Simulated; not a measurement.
# Co6Mo2, PBEsol: a self-consistent calculation at fixed positions

Program: an electronic-structure code (development build), plane waves with its own PAW datasets. The cell is a known structure type with other elements put in, then strained and with its atoms displaced. It was generated, and needn't be a real material.

## Input

Lengths are in Å, energies in eV and positions fractional. Keys for the starting density, mixing and convergence are left out.

```yaml
crystal:
  lattice:
    - [2.524592, 4.473177, 0.006297]
    - [-2.527628, 4.474929, -0.027659]
    - [0.027323, -0.009924, 4.18416]
  atoms:
    - { symbol: Co, position: [0.779717, 0.813628, 0.248107] }
    - { symbol: Co, position: [0.171282, 0.672888, 0.731609] }
    - { symbol: Co, position: [0.337123, 0.864045, 0.238771] }
    - { symbol: Co, position: [0.181157, 0.141035, 0.749699] }
    - { symbol: Co, position: [0.876105, 0.320922, 0.268491] }
    - { symbol: Co, position: [0.662549, 0.156527, 0.733718] }
    - { symbol: Mo, position: [0.36884, 0.326404, 0.283119] }
    - { symbol: Mo, position: [0.691035, 0.649173, 0.713261] }
kpoints:
  mp_grid: { grid: [4, 4, 4], shift: [0.0, 0.0, 0.0] }
magnetization:
  spin_polarized: false
scf:
  occupations: { method: fermi_dirac }
  lower_state_search: "off"
hamiltonian:
  pseudopotentials: { kind: paw }
  xc: pbesol
basis:
  ecutwfc: 420
```

## Result

- Free energy: -40351.6704 eV per cell, -5043.9588 eV per atom (its zero depends on the PAW datasets)
- Energy extrapolated to zero smearing: -40351.5001 eV per cell
- Valence electrons: 130
- k-points at the start of the run: 36
- Spin: not polarised

Electrons near each atom are the smooth valence density's integral over a sphere (radii in Å: Co 1.39, Mo 1.40). The spheres may overlap, only waves up to 11 Å⁻¹ are summed, and the values aren't ionic charges.

| Atom | Electrons |
|---|---|
| Co 1 | 17.49 |
| Co 2 | 17.06 |
| Co 3 | 17.31 |
| Co 4 | 17.20 |
| Co 5 | 17.22 |
| Co 6 | 17.24 |
| Mo 7 | 13.00 |
| Mo 8 | 13.13 |

Long-wave Fourier components of the smooth valence density, as its integral over the cell times exp(-iG·r), in electrons:

| h k l | d, Å | Re | Im |
|---|---|---|---|
| 1 1 0 | 4.474 | -4.26 | -6.42 |
| 0 1 0 | 4.400 | 8.61 | -0.10 |
| 1 0 0 | 4.398 | 0.12 | 0.55 |
| 0 0 1 | 4.184 | -8.09 | -0.08 |
| 1 1 -1 | 3.063 | 13.8 | -9.75 |
| 0 1 -1 | 3.053 | -3.11 | 1.62 |
| 1 1 1 | 3.049 | -14.1 | 6.18 |
| 1 0 1 | 3.045 | 9.97 | 0.46 |
| 1 0 -1 | 3.018 | -9.53 | -4.31 |
| 0 1 1 | 3.011 | 9.23 | 2.27 |
| 1 2 0 | 2.569 | -9.03 | -9.75 |
| 2 1 0 | 2.568 | -8.22 | -16.6 |
| 1 -1 0 | 2.526 | -10.5 | -1.45 |
| 2 2 0 | 2.237 | -36.1 | 5.25 |

This state isn't known to be the ground state.
